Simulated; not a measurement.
# Cr3Y, PBE0: a self-consistent calculation at fixed positions

Program: an electronic-structure code (development build), plane waves with its own PAW datasets. The cell is a known structure type with other elements put in, at an estimated volume. It was generated, and needn't be a real material.

## Input

Lengths are in Å, energies in eV and positions fractional. Keys for the starting density, mixing and convergence are left out.

```yaml
crystal:
  lattice:
    - [0.0, 3.16745, 3.16745]
    - [3.16745, 0.0, 3.16745]
    - [3.16745, 3.16745, 0.0]
  atoms:
    - { symbol: Cr, position: [0.25, 0.25, 0.25] }
    - { symbol: Cr, position: [0.75, 0.75, 0.75] }
    - { symbol: "Y", position: [0.0, 0.0, 0.0] }
    - { symbol: Cr, position: [0.5, 0.5, 0.5] }
kpoints:
  mp_grid: { grid: [3, 3, 3], shift: [0, 0, 0] }
magnetization:
  spin_polarized: false
scf:
  occupations: { method: cold, width: 0.1201 }
hamiltonian:
  pseudopotentials: { kind: paw }
  xc: pbe0
basis:
  ecutwfc: 420
```

## Result

The hybrid ran on the mesh above. Its free energy and density were then corrected to a 5×5×5 mesh, by adding the change that a PBE run showed between the two meshes.

- Free energy: -13974.2315 eV per cell, -3493.5579 eV per atom (its zero depends on the PAW datasets)
- Valence electrons: 53
- k-points at the start of the run: 4
- Spin: not polarised

Electrons near each atom are the smooth valence density's integral over a sphere (radii in Å: Cr 1.40, Y 1.40). The spheres may overlap, only waves up to 11 Å⁻¹ are summed, and the values aren't ionic charges.

| Atom | Electrons |
|---|---|
| Cr 1 | 13.37 |
| Cr 2 | 13.37 |
| Y 3 | 9.28 |
| Cr 4 | 13.31 |

Long-wave Fourier components of the smooth valence density, as its integral over the cell times exp(-iG·r), in electrons:

| h k l | d, Å | Re | Im |
|---|---|---|---|
| 0 0 1 | 3.658 | -4.04 | 0.00 |
| 0 1 0 | 3.658 | -4.04 | 0.00 |
| 1 0 0 | 3.658 | -4.04 | 0.00 |
| 1 1 1 | 3.658 | -4.04 | 0.00 |
| 0 1 1 | 3.167 | -4.10 | 0.00 |
| 1 0 1 | 3.167 | -4.10 | 0.00 |
| 1 1 0 | 3.167 | -4.10 | 0.00 |
| 1 2 1 | 2.240 | 25.4 | 0.00 |
| 2 1 1 | 2.240 | 25.4 | 0.00 |
| 0 1 -1 | 2.240 | 25.4 | 0.00 |
| 1 0 -1 | 2.240 | 25.4 | 0.00 |
| 1 1 2 | 2.240 | 25.4 | 0.00 |
| 1 -1 0 | 2.240 | 25.4 | 0.00 |
| 0 1 2 | 1.910 | -3.51 | 0.00 |

This state isn't known to be the ground state.
